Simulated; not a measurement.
# S, r2SCAN: a self-consistent calculation at fixed positions

Program: an electronic-structure code (development build), plane waves with its own PAW datasets. The system is an isolated atom, molecule or cluster in a periodic box.

## Input

Lengths are in Å, energies in eV and positions fractional. Keys for the starting density, mixing and convergence are left out.

```yaml
crystal:
  lattice:
    - [11.258895, 0.0, 0.0]
    - [0.0, 11.49856, 0.0]
    - [0.0, 0.0, 9.950368]
  atoms:
    - { symbol: S, position: [0.72575, 0.528043, 0.359244] }
kpoints:
  mp_grid: { grid: [1, 1, 1], shift: [0.0, 0.0, 0.0] }
magnetization:
  spin_polarized: false
scf:
  occupations: { method: cold, width: 0.0119 }
  lower_state_search: "off"
hamiltonian:
  pseudopotentials: { kind: paw }
  xc: r2scan
basis:
  ecutwfc: 500
```

## Result

- Free energy: -901.3343 eV per cell, -901.3343 eV per atom (its zero depends on the PAW datasets)
- Energy extrapolated to zero smearing: -901.3314 eV per cell
- Valence electrons: 6
- k-points at the start of the run: 1
- Spin: not polarised

Electrons near each atom are the smooth valence density's integral over a sphere (radii in Å: S 1.32). The spheres may overlap, only waves up to 11 Å⁻¹ are summed, and the values aren't ionic charges.

| Atom | Electrons |
|---|---|
| S 1 | 4.69 |

Long-wave Fourier components of the smooth valence density, as its integral over the cell times exp(-iG·r), in electrons:

| h k l | d, Å | Re | Im |
|---|---|---|---|
| 0 1 0 | 11.499 | -5.55 | 0.99 |
| 1 0 0 | 11.259 | -0.85 | 5.55 |
| 0 0 1 | 9.950 | -3.50 | -4.27 |
| 1 1 0 | 8.045 | -0.13 | -5.28 |
| 1 -1 0 | 8.045 | 1.70 | -5.00 |
| 0 1 1 | 7.524 | 3.94 | 3.37 |
| 0 1 -1 | 7.524 | 2.53 | -4.53 |
| 1 0 1 | 7.456 | 4.45 | -2.63 |
| 1 0 -1 | 7.456 | -3.46 | -3.85 |
| 1 1 1 | 6.256 | -3.69 | 3.17 |
| 1 1 -1 | 6.256 | 3.83 | 2.99 |
| 1 -1 1 | 6.256 | -4.55 | 1.70 |
| 1 -1 -1 | 6.256 | 2.56 | 4.13 |
| 0 2 0 | 5.749 | 4.39 | -1.61 |

This state isn't known to be the ground state.
